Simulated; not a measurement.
# SBeO4, PBE: a self-consistent calculation at fixed positions

Program: an electronic-structure code (development build), plane waves with its own PAW datasets. The cell is strained, with displaced atoms. It was generated, and needn't be a real material.

## Input

Lengths are in Å, energies in eV and positions fractional. Keys for the starting density, mixing and convergence are left out.

```yaml
crystal:
  lattice:
    - [-0.112577, 4.553205, -0.011075]
    - [4.476828, -0.112577, 0.106307]
    - [2.100442, 2.228824, -3.365289]
  atoms:
    - { symbol: S, position: [0.976662, 0.999266, 0.038275] }
    - { symbol: Be, position: [0.730736, 0.22199, 0.465481] }
    - { symbol: O, position: [0.352506, 0.998496, 0.782892] }
    - { symbol: O, position: [0.956345, 0.078717, 0.292393] }
    - { symbol: O, position: [0.948592, 0.257107, 0.688785] }
    - { symbol: O, position: [0.73891, 0.640992, 0.262159] }
kpoints:
  mp_grid: { grid: [5, 5, 5], shift: [0.5, 0.5, 0.5] }
magnetization:
  spin_polarized: false
scf:
  occupations: { method: fermi_dirac }
  lower_state_search: "off"
hamiltonian:
  pseudopotentials: { kind: paw }
  xc: pbe
basis:
  ecutwfc: 420
```

## Result

- Free energy: -3262.2724 eV per cell, -543.7121 eV per atom (its zero depends on the PAW datasets)
- Energy extrapolated to zero smearing: -3262.2724 eV per cell
- Valence electrons: 32
- k-points at the start of the run: 63
- Spin: not polarised

Electrons near each atom are the smooth valence density's integral over a sphere (radii in Å: S 1.32, Be 1.31, O 0.95). The spheres may overlap, only waves up to 11 Å⁻¹ are summed, and the values aren't ionic charges.

| Atom | Electrons |
|---|---|
| S 1 | 10.42 |
| Be 2 | 5.73 |
| O 3 | 6.00 |
| O 4 | 6.37 |
| O 5 | 5.84 |
| O 6 | 6.02 |

Long-wave Fourier components of the smooth valence density, as the integral over the cell of the density times exp(-iG·r), in electrons:

| h k l | d, Å | Re | Im |
|---|---|---|---|
| 0 1 0 | 3.822 | 9.30 | -4.19 |
| 1 0 1 | 3.790 | 8.43 | -5.99 |
| 1 0 0 | 3.779 | 9.11 | 5.12 |
| 0 1 1 | 3.659 | 8.97 | 5.82 |
| 0 0 1 | 3.410 | -0.44 | -0.92 |
| 1 -1 0 | 3.270 | 4.59 | 1.62 |
| 1 1 1 | 3.112 | 3.57 | -1.58 |
| 1 -1 1 | 2.405 | 0.86 | -11.9 |
| 1 1 0 | 2.335 | 1.27 | -9.53 |
| 1 -1 -1 | 2.318 | 0.28 | 7.04 |
| 2 0 1 | 2.275 | -4.28 | 1.83 |
| 1 1 2 | 2.264 | 1.54 | 7.80 |
| 0 2 1 | 2.234 | -3.82 | -0.13 |
| 0 1 -1 | 2.066 | -2.98 | -0.48 |

This state isn't known to be the ground state.
